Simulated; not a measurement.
# Tb2B2Pd6, r2SCAN: a self-consistent calculation at fixed positions

Program: an electronic-structure code (development build), plane waves with its own PAW datasets. The cell matches entry 1511299 of the Crystallography Open Database, at 0.972 times its volume per atom.

## Input

Lengths are in Å, energies in eV and positions fractional. Keys for the starting density, mixing and convergence are left out.

```yaml
crystal:
  lattice:
    - [4.0992853, 4.0992853, 0.0]
    - [4.0992853, -4.0992853, 0.0]
    - [0.0, 0.0, 4.0992853]
  atoms:
    - { symbol: Tb, position: [0.0, 0.0, 0.0], spin: -6.0 }
    - { symbol: Tb, position: [0.5, 0.5, 0.0], spin: -6.0 }
    - { symbol: B, position: [0.0, 0.5, 0.5] }
    - { symbol: B, position: [0.5, 0.0, 0.5] }
    - { symbol: Pd, position: [0.25, 0.75, 0.5], spin: 1.0 }
    - { symbol: Pd, position: [0.75, 0.25, 0.5], spin: 1.0 }
    - { symbol: Pd, position: [0.25, 0.25, 0.5], spin: 1.0 }
    - { symbol: Pd, position: [0.75, 0.75, 0.5], spin: 1.0 }
    - { symbol: Pd, position: [0.0, 0.5, 0.0], spin: 1.0 }
    - { symbol: Pd, position: [0.5, 0.0, 0.0], spin: 1.0 }
kpoints:
  mp_grid: { grid: [3, 3, 5], shift: [0.5, 0.5, 0.0] }
magnetization:
  spin_polarized: true
scf:
  occupations: { method: fermi_dirac }
hamiltonian:
  pseudopotentials: { kind: paw }
  xc: r2scan
basis:
  ecutwfc: 500
```

## Result

- Free energy: -62145.8988 eV per cell, -6214.5899 eV per atom (its zero depends on the PAW datasets)
- Energy extrapolated to zero smearing: -62145.7829 eV per cell
- Valence electrons: 152
- k-points at the start of the run: 23 (the crystal's symmetry wasn't imposed)
- Spin: collinear
- Total spin moment of the cell: about -12.2 μB

Electrons near each atom are the smooth valence density's integral over a sphere (radii in Å: Tb 1.40, B 1.15, Pd 1.40). The spheres may overlap, only waves up to 11 Å⁻¹ are summed, and the values aren't ionic charges. The spin moments are the program's own, from other spheres that don't overlap.

| Atom | Electrons | Spin moment, μB |
|---|---|---|
| Tb 1 | 16.89 | -5.93 |
| Tb 2 | 16.89 | -5.93 |
| B 3 | 3.56 | -0.01 |
| B 4 | 3.56 | -0.01 |
| Pd 5 | 17.81 | -0.01 |
| Pd 6 | 17.81 | -0.01 |
| Pd 7 | 17.81 | -0.01 |
| Pd 8 | 17.81 | -0.01 |
| Pd 9 | 17.81 | 0.00 |
| Pd 10 | 17.81 | 0.00 |

Long-wave Fourier components of the smooth valence density, as its integral over the cell times exp(-iG·r), in electrons:

| h k l | d, Å | Re | Im |
|---|---|---|---|
| 0 0 1 | 4.099 | -4.08 | 0.00 |
| 1 1 0 | 4.099 | -4.10 | 0.00 |
| 1 -1 0 | 4.099 | -4.10 | 0.00 |
| 0 2 0 | 2.899 | 2.23 | 0.00 |
| 1 1 1 | 2.899 | 2.23 | 0.00 |
| 1 1 -1 | 2.899 | 2.23 | 0.00 |
| 1 -1 1 | 2.899 | 2.23 | 0.00 |
| 1 -1 -1 | 2.899 | 2.23 | 0.00 |
| 2 0 0 | 2.899 | 2.23 | 0.00 |
| 0 2 1 | 2.367 | 72.3 | 0.00 |
| 0 2 -1 | 2.367 | 72.3 | 0.00 |
| 2 0 1 | 2.367 | 72.3 | 0.00 |
| 2 0 -1 | 2.367 | 72.3 | 0.00 |
| 0 0 2 | 2.050 | 62.7 | 0.00 |

This state isn't known to be the ground state. An open f shell has many self-consistent states, and a run often ends in a higher one.
